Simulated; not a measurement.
# Sc3Ag3Sn3, a composed functional: a self-consistent calculation at fixed positions

Program: an electronic-structure code (development build), plane waves with its own PAW datasets. The cell is strained, with displaced atoms. It was generated, and needn't be a real material.

## Input

Lengths are in Å, energies in eV and positions fractional. Keys for the starting density, mixing and convergence are left out.

```yaml
crystal:
  lattice:
    - [3.53783, 6.112162, 0.049353]
    - [-3.552023, 6.120357, 0.140658]
    - [-0.055941, 0.067213, 4.497631]
  atoms:
    - { symbol: Sc, position: [0.575147, 0.425503, 0.480187] }
    - { symbol: Sc, position: [0.449654, 0.984596, 0.509499] }
    - { symbol: Sc, position: [0.006126, 0.566813, 0.50443] }
    - { symbol: Ag, position: [0.22626, 0.757068, 0.00845] }
    - { symbol: Ag, position: [0.741874, 0.014168, 0.993862] }
    - { symbol: Ag, position: [0.990966, 0.237588, 0.017665] }
    - { symbol: Sn, position: [0.664016, 0.678572, 0.001242] }
    - { symbol: Sn, position: [0.325499, 0.347625, 0.986296] }
    - { symbol: Sn, position: [0.012789, 0.989141, 0.486865] }
kpoints:
  mp_grid: { grid: [3, 3, 4], shift: [0.0, 0.0, 0.0] }
magnetization:
  spin_polarized: false
scf:
  occupations: { method: fermi_dirac }
  lower_state_search: "off"
hamiltonian:
  pseudopotentials: { kind: paw }
  xc: { exchange: r2scan, correlation: pbesol }
basis:
  ecutwfc: 500
```

## Result

- Free energy: -47416.7414 eV per cell, -5268.5268 eV per atom (its zero depends on the PAW datasets)
- Energy extrapolated to zero smearing: -47416.7062 eV per cell
- Valence electrons: 132
- k-points at the start of the run: 19
- Spin: not polarised

Electrons near each atom are the smooth valence density's integral over a sphere (radii in Å: Sc 1.40, Ag 1.40, Sn 1.40). The spheres may overlap, only waves up to 11 Å⁻¹ are summed, and the values aren't ionic charges.

| Atom | Electrons |
|---|---|
| Sc 1 | 9.32 |
| Sc 2 | 9.35 |
| Sc 3 | 9.36 |
| Ag 4 | 18.23 |
| Ag 5 | 18.21 |
| Ag 6 | 18.18 |
| Sn 7 | 12.49 |
| Sn 8 | 12.50 |
| Sn 9 | 12.44 |

Long-wave Fourier components of the smooth valence density, as the integral over the cell of the density times exp(-iG·r), in electrons:

| h k l | d, Å | Re | Im |
|---|---|---|---|
| 0 1 0 | 6.137 | 11.4 | 0.84 |
| 1 0 0 | 6.128 | 11.2 | 0.76 |
| 1 1 0 | 6.114 | 12.2 | 2.73 |
| 0 0 1 | 4.495 | 33.1 | -2.31 |
| 0 1 1 | 3.692 | 2.16 | -1.19 |
| 1 1 1 | 3.675 | 0.63 | -1.63 |
| 1 0 -1 | 3.636 | 2.78 | 2.94 |
| 1 0 1 | 3.613 | 2.95 | -1.53 |
| 1 1 -1 | 3.570 | 6.16 | 5.46 |
| 0 1 -1 | 3.564 | 3.22 | -1.64 |
| 1 -1 0 | 3.544 | 3.04 | 16.2 |
| 1 2 0 | 3.536 | 7.07 | 10.9 |
| 2 1 0 | 3.531 | 12.9 | -17.4 |
| 0 2 0 | 3.068 | 1.50 | 0.97 |

This state isn't known to be the ground state.
